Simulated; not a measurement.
# Ta2S4Cs4, PBE with spin-orbit coupling: a self-consistent calculation at fixed positions

Program: an electronic-structure code (development build), plane waves with its own PAW datasets. The cell is a known structure type with other elements put in, at an estimated volume. It was generated, and needn't be a real material.

## Input

Lengths are in Å, energies in eV and positions fractional. Keys for the starting density, mixing and convergence are left out.

```yaml
crystal:
  lattice:
    - [0.0, 0.0, 6.505516]
    - [7.697281, 0.0, 0.0]
    - [3.848641, 6.988815, -3.252758]
  atoms:
    - { symbol: Ta, position: [0.25, 0.0, 0.0] }
    - { symbol: Ta, position: [0.75, 0.0, 0.0] }
    - { symbol: S, position: [0.9047, 0.2732, 0.8094] }
    - { symbol: S, position: [0.0953, 0.7268, 0.1906] }
    - { symbol: S, position: [0.5953, 0.0826, 0.1906] }
    - { symbol: S, position: [0.4047, 0.9174, 0.8094] }
    - { symbol: Cs, position: [0.1504, 0.1924, 0.3008] }
    - { symbol: Cs, position: [0.8496, 0.8076, 0.6992] }
    - { symbol: Cs, position: [0.3496, 0.4932, 0.6992] }
    - { symbol: Cs, position: [0.6504, 0.5068, 0.3008] }
kpoints:
  mp_grid: { grid: [3, 3, 3], shift: [0.0, 0.0, 0.5] }
magnetization:
  noncollinear: true
  spin_orbit: true
scf:
  occupations: { method: fermi_dirac }
hamiltonian:
  pseudopotentials: { kind: paw_fr }
  xc: pbe
basis:
  ecutwfc: 420
```

## Result

- Free energy: -46225.3500 eV per cell, -4622.5350 eV per atom (its zero depends on the PAW datasets)
- Energy extrapolated to zero smearing: -46225.2236 eV per cell
- Valence electrons: 86
- k-points at the start of the run: 27 (the crystal's symmetry wasn't imposed)
- Spin: spinor wavefunctions, with every site's spin moment under 0.01 μB

Electrons near each atom are the smooth valence density's integral over a sphere (radii in Å: Ta 1.40, S 1.32, Cs 1.40). The spheres may overlap, only waves up to 11 Å⁻¹ are summed, and the values aren't ionic charges.

| Atom | Electrons |
|---|---|
| Ta 1 | 11.15 |
| Ta 2 | 11.15 |
| S 3 | 5.36 |
| S 4 | 5.36 |
| S 5 | 5.36 |
| S 6 | 5.36 |
| Cs 7 | 6.70 |
| Cs 8 | 6.70 |
| Cs 9 | 6.70 |
| Cs 10 | 6.70 |

Long-wave Fourier components of the smooth valence density, as its integral over the cell times exp(-iG·r), in electrons:

| h k l | d, Å | Re | Im |
|---|---|---|---|
| 0 0 1 | 6.989 | 21.4 | 0.00 |
| 0 1 1 | 6.742 | 20.9 | 0.00 |
| 0 1 0 | 6.742 | 20.9 | 0.00 |
| 1 1 1 | 4.050 | -1.81 | 0.00 |
| 1 -1 -2 | 4.050 | -1.81 | 0.00 |
| 1 1 -1 | 4.050 | 1.81 | 0.00 |
| 1 -1 0 | 4.050 | 1.81 | 0.00 |
| 0 1 2 | 3.986 | 25.3 | 0.00 |
| 0 1 -1 | 3.986 | 25.3 | 0.00 |
| 0 2 1 | 3.849 | 0.28 | 0.00 |
| 0 0 2 | 3.494 | -7.14 | 0.00 |
| 0 2 2 | 3.371 | 13.6 | 0.00 |
| 0 2 0 | 3.371 | 13.6 | 0.00 |
| 2 0 -1 | 3.253 | 11.7 | 0.00 |

This state isn't known to be the ground state.
